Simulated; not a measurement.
# As2PbCdCa, PBE: a self-consistent calculation at fixed positions

Program: an electronic-structure code (development build), plane waves with its own PAW datasets. The cell is a crystal's, with a point defect. It was generated, and needn't be a real material.

## Input

Lengths are in Å, energies in eV and positions fractional. Keys for the starting density, mixing and convergence are left out.

```yaml
crystal:
  lattice:
    - [4.511675, -0.058668, -0.195026]
    - [-2.306646, 3.967379, 0.079863]
    - [-0.319077, -0.033345, 7.424553]
  atoms:
    - { symbol: As, position: [0.331706, 0.678529, 0.23605] }
    - { symbol: As, position: [0.666474, 0.320414, 0.759543] }
    - { symbol: Pb, position: [0.342571, 0.662411, 0.633555] }
    - { symbol: Cd, position: [0.671647, 0.350741, 0.367422] }
    - { symbol: Ca, position: [0.005346, 0.99685, 0.996972] }
kpoints:
  mp_grid: { grid: [5, 5, 3], shift: [0.5, 0.0, 0.5] }
magnetization:
  spin_polarized: false
scf:
  occupations: { method: fermi_dirac, width: 0.0356 }
  lower_state_search: "off"
hamiltonian:
  pseudopotentials: { kind: paw }
  xc: pbe
basis:
  ecutwfc: 420
```

## Result

- Free energy: -31691.7382 eV per cell, -6338.3476 eV per atom (its zero depends on the PAW datasets)
- Energy extrapolated to zero smearing: -31691.7369 eV per cell
- Valence electrons: 74
- k-points at the start of the run: 38
- Spin: not polarised

Electrons near each atom are the smooth valence density's integral over a sphere (radii in Å: As 1.40, Pb 1.40, Cd 1.40, Ca 1.40). The spheres may overlap, only waves up to 11 Å⁻¹ are summed, and the values aren't ionic charges.

| Atom | Electrons |
|---|---|
| As 1 | 14.03 |
| As 2 | 14.13 |
| Pb 3 | 12.10 |
| Cd 4 | 18.70 |
| Ca 5 | 8.39 |

Long-wave Fourier components of the smooth valence density, as its integral over the cell times exp(-iG·r), in electrons:

| h k l | d, Å | Re | Im |
|---|---|---|---|
| 0 0 1 | 7.404 | -9.89 | -4.29 |
| 1 -1 0 | 3.951 | -17.4 | -5.94 |
| 0 1 0 | 3.937 | -17.6 | -4.44 |
| 1 0 0 | 3.862 | -17.3 | 5.55 |
| 0 0 2 | 3.702 | -18.5 | 5.77 |
| 1 -1 -1 | 3.592 | 9.70 | 1.51 |
| 1 0 -1 | 3.541 | 17.6 | -6.05 |
| 0 1 -1 | 3.491 | 8.73 | 0.21 |
| 0 1 1 | 3.461 | 20.0 | 6.75 |
| 1 -1 1 | 3.388 | 14.3 | 5.75 |
| 1 0 1 | 3.318 | 8.66 | -2.70 |
| 1 -1 -2 | 2.801 | -3.20 | 2.29 |
| 1 0 -2 | 2.785 | 35.0 | 1.08 |
| 0 1 -2 | 2.711 | -4.04 | 4.02 |

This state isn't known to be the ground state.
